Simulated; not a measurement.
# Y4Ir8, a composed functional: a self-consistent calculation at fixed positions

Program: an electronic-structure code (development build), plane waves with its own PAW datasets. The cell is a slab in vacuum. It was generated, and needn't be a real material.

## Input

Lengths are in Å, energies in eV and positions fractional. Keys for the starting density, mixing and convergence are left out.

```yaml
crystal:
  lattice:
    - [5.422039, 0.0, 0.0]
    - [2.376265, -4.536465, 0.0]
    - [0.0, 0.0, 24.00456167]
  atoms:
    - { symbol: "Y", position: [0.229016, 0.142159, 0.42418121] }
    - { symbol: "Y", position: [0.581865, 0.418119, 0.60400051] }
    - { symbol: "Y", position: [0.554252, 0.413197, 0.47256093] }
    - { symbol: "Y", position: [0.946799, 0.736859, 0.64590064] }
    - { symbol: Ir, position: [0.706155, 0.692973, 0.36174564], spin: -1.0 }
    - { symbol: Ir, position: [0.049237, 0.973597, 0.53719525], spin: -1.0 }
    - { symbol: Ir, position: [0.725877, 0.167349, 0.35409936], spin: 1.0 }
    - { symbol: Ir, position: [0.099303, 0.43236, 0.54966262], spin: -1.0 }
    - { symbol: Ir, position: [0.895313, 0.87059, 0.45117201], spin: 1.0 }
    - { symbol: Ir, position: [0.309649, 0.087703, 0.63527573], spin: 1.0 }
    - { symbol: Ir, position: [0.216017, 0.661385, 0.35492233], spin: 1.0 }
    - { symbol: Ir, position: [0.601859, 0.940087, 0.5444278], spin: -1.0 }
kpoints:
  mp_grid: { grid: [4, 4, 1], shift: [0.5, 0.0, 0.0] }
magnetization:
  spin_polarized: true
scf:
  occupations: { method: gaussian, width: 0.1703 }
hamiltonian:
  pseudopotentials: { kind: paw }
  xc: { exchange: { slater: 0.13, pbe: 0.87 }, correlation: pbe }
efield:
  axis: 3
  dipole_correction: true
  amplitude: 0.162
basis:
  ecutwfc: 420
```

## Result

- Free energy: -110424.3702 eV per cell, -9202.0308 eV per atom (its zero depends on the PAW datasets)
- Energy extrapolated to zero smearing: -110424.2760 eV per cell
- Valence electrons: 180
- k-points at the start of the run: 8
- Spin: collinear, with every site's spin moment under 0.01 μB

Electrons near each atom are the smooth valence density's integral over a sphere (radii in Å: Y 1.40, Ir 1.40). The spheres may overlap, only waves up to 11 Å⁻¹ are summed, and the values aren't ionic charges.

| Atom | Electrons |
|---|---|
| Y 1 | 8.96 |
| Y 2 | 9.09 |
| Y 3 | 9.11 |
| Y 4 | 9.01 |
| Ir 5 | 15.94 |
| Ir 6 | 16.32 |
| Ir 7 | 15.91 |
| Ir 8 | 16.21 |
| Ir 9 | 16.25 |
| Ir 10 | 15.95 |
| Ir 11 | 15.82 |
| Ir 12 | 16.21 |

Long-wave Fourier components of the smooth valence density, as its integral over the cell times exp(-iG·r), in electrons:

| h k l | d, Å | Re | Im |
|---|---|---|---|
| 0 0 1 | 24.005 | -143 | -9.97 |
| 0 0 2 | 12.002 | 57.8 | 7.31 |
| 0 0 3 | 8.002 | 16.9 | 8.90 |
| 0 0 4 | 6.001 | -40.4 | -26.9 |
| 1 0 0 | 4.803 | 10.0 | 6.03 |
| 0 0 5 | 4.801 | 16.3 | 33.2 |
| 1 0 1 | 4.710 | 5.48 | -3.62 |
| 1 0 -1 | 4.710 | -26.1 | -5.36 |
| 0 1 0 | 4.537 | 19.9 | 10.3 |
| 1 1 0 | 4.502 | -6.11 | 21.8 |
| 1 0 2 | 4.459 | -9.42 | 1.00 |
| 1 0 -2 | 4.459 | 31.3 | 1.60 |
| 0 1 1 | 4.458 | -7.97 | 0.20 |
| 0 1 -1 | 4.458 | -28.3 | -13.3 |

This state isn't known to be the ground state.
